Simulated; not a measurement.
# Sn2As2Na2, r2SCAN with spin-orbit coupling: a self-consistent calculation at fixed positions

Program: an electronic-structure code (development build), plane waves with its own PAW datasets. The cell is strained, with displaced atoms. It was generated, and needn't be a real material.

## Input

Lengths are in Å, energies in eV and positions fractional. Keys for the starting density, mixing and convergence are left out.

```yaml
crystal:
  lattice:
    - [1.924192, 3.317771, -0.152975]
    - [-1.980022, 3.350004, -0.025265]
    - [-0.374257, -0.301569, 11.454444]
  atoms:
    - { symbol: Sn, position: [0.094418, 0.038518, 0.343495] }
    - { symbol: Sn, position: [0.024222, 0.940752, 0.837982] }
    - { symbol: As, position: [0.316704, 0.358929, 0.450532] }
    - { symbol: As, position: [0.58349, 0.750546, 0.978303] }
    - { symbol: Na, position: [0.725607, 0.606433, 0.643499] }
    - { symbol: Na, position: [0.336736, 0.246736, 0.155339] }
kpoints:
  mp_grid: { grid: [5, 5, 2], shift: [0.0, 0.5, 0.0] }
magnetization:
  noncollinear: true
  spin_orbit: true
scf:
  occupations: { method: fermi_dirac, width: 0.1124 }
hamiltonian:
  pseudopotentials: { kind: paw_fr }
  xc: r2scan
basis:
  ecutwfc: 500
```

## Result

- Free energy: -24756.4142 eV per cell, -4126.0690 eV per atom (its zero depends on the PAW datasets)
- Energy extrapolated to zero smearing: -24756.3985 eV per cell
- Valence electrons: 76
- k-points at the start of the run: 26
- Spin: spinor wavefunctions, with every site's spin moment under 0.01 μB

Electrons near each atom are the smooth valence density's integral over a sphere (radii in Å: Sn 1.40, As 1.40, Na 1.40). The spheres may overlap, only waves up to 11 Å⁻¹ are summed, and the values aren't ionic charges.

| Atom | Electrons |
|---|---|
| Sn 1 | 12.61 |
| Sn 2 | 12.32 |
| As 3 | 14.51 |
| As 4 | 14.17 |
| Na 5 | 8.25 |
| Na 6 | 8.36 |

Long-wave Fourier components of the smooth valence density, as the integral over the cell of the density times exp(-iG·r), in electrons:

| h k l | d, Å | Re | Im |
|---|---|---|---|
| 0 0 1 | 11.424 | -0.32 | -2.61 |
| 0 0 2 | 5.712 | 8.99 | 17.4 |
| 0 0 3 | 3.808 | 3.05 | -4.08 |
| 0 1 0 | 3.392 | 5.03 | 0.80 |
| 1 0 0 | 3.336 | -2.17 | -9.77 |
| 1 1 0 | 3.330 | -5.00 | -6.77 |
| 0 1 1 | 3.279 | -7.99 | 12.4 |
| 1 0 -1 | 3.277 | 11.1 | 5.67 |
| 1 1 -1 | 3.244 | -5.41 | -13.4 |
| 0 1 -1 | 3.226 | 26.8 | 17.1 |
| 1 1 1 | 3.152 | 3.89 | -2.66 |
| 1 0 1 | 3.133 | -22.3 | 12.2 |
| 1 0 -2 | 2.991 | -27.0 | -12.5 |
| 0 1 2 | 2.956 | -11.7 | 19.3 |

This state isn't known to be the ground state.
